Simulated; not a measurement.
# Pt4Cd4Sr4, a composed functional: a self-consistent calculation at fixed positions

Program: an electronic-structure code (development build), plane waves with its own PAW datasets. The cell is strained, with displaced atoms. It was generated, and needn't be a real material.

## Input

Lengths are in Å, energies in eV and positions fractional. Keys for the starting density, mixing and convergence are left out.

```yaml
crystal:
  lattice:
    - [7.578717, -0.000851, 0.012533]
    - [-0.000503, 4.487553, -0.011607]
    - [0.014293, -0.022394, 8.635758]
  atoms:
    - { symbol: Pt, position: [0.33337, 0.220044, 0.415999] }
    - { symbol: Pt, position: [0.224964, 0.786872, 0.907193] }
    - { symbol: Pt, position: [0.755002, 0.302256, 0.148454] }
    - { symbol: Pt, position: [0.742384, 0.745402, 0.59809] }
    - { symbol: Cd, position: [0.157854, 0.263155, 0.059051] }
    - { symbol: Cd, position: [0.355976, 0.716167, 0.580225] }
    - { symbol: Cd, position: [0.66025, 0.206142, 0.415074] }
    - { symbol: Cd, position: [0.87894, 0.752448, 0.945393] }
    - { symbol: Sr, position: [0.983819, 0.24889, 0.676052] }
    - { symbol: Sr, position: [0.457229, 0.742691, 0.210078] }
    - { symbol: Sr, position: [0.543499, 0.238063, 0.806408] }
    - { symbol: Sr, position: [0.938758, 0.711102, 0.313734] }
kpoints:
  mp_grid: { grid: [3, 4, 2], shift: [0.0, 0.5, 0.0] }
magnetization:
  spin_polarized: false
scf:
  occupations: { method: fermi_dirac, width: 0.0414 }
  lower_state_search: "off"
hamiltonian:
  pseudopotentials: { kind: paw }
  xc: { exchange: { rpw86: 0.21, slater: 0.79 }, correlation: pbe }
basis:
  ecutwfc: 420
```

## Result

- Free energy: -95205.9570 eV per cell, -7933.8297 eV per atom (its zero depends on the PAW datasets)
- Energy extrapolated to zero smearing: -95205.9407 eV per cell
- Valence electrons: 192
- k-points at the start of the run: 12
- Spin: not polarised

Electrons near each atom are the smooth valence density's integral over a sphere (radii in Å: Pt 1.40, Cd 1.40, Sr 1.40). The spheres may overlap, only waves up to 11 Å⁻¹ are summed, and the values aren't ionic charges.

| Atom | Electrons |
|---|---|
| Pt 1 | 17.01 |
| Pt 2 | 16.94 |
| Pt 3 | 17.01 |
| Pt 4 | 16.97 |
| Cd 5 | 18.82 |
| Cd 6 | 18.85 |
| Cd 7 | 19.17 |
| Cd 8 | 18.79 |
| Sr 9 | 8.09 |
| Sr 10 | 8.13 |
| Sr 11 | 8.03 |
| Sr 12 | 8.18 |

Long-wave Fourier components of the smooth valence density, as its integral over the cell times exp(-iG·r), in electrons:

| h k l | d, Å | Re | Im |
|---|---|---|---|
| 0 0 1 | 8.636 | -3.80 | -4.54 |
| 1 0 0 | 7.579 | -3.81 | 4.88 |
| 1 0 1 | 5.705 | 45.9 | -3.59 |
| 1 0 -1 | 5.687 | 29.7 | -14.2 |
| 0 1 0 | 4.487 | -0.55 | 0.83 |
| 0 0 2 | 4.318 | 34.9 | -1.24 |
| 0 1 -1 | 3.990 | 32.4 | 0.81 |
| 0 1 1 | 3.974 | -38.4 | 6.01 |
| 1 -1 0 | 3.862 | -6.30 | -11.1 |
| 1 1 0 | 3.861 | 0.16 | 5.51 |
| 2 0 0 | 3.789 | -40.6 | 14.5 |
| 1 0 2 | 3.757 | 11.5 | -16.3 |
| 1 0 -2 | 3.746 | -1.51 | -10.1 |
| 1 -1 1 | 3.533 | 0.02 | -2.04 |

This state isn't known to be the ground state.
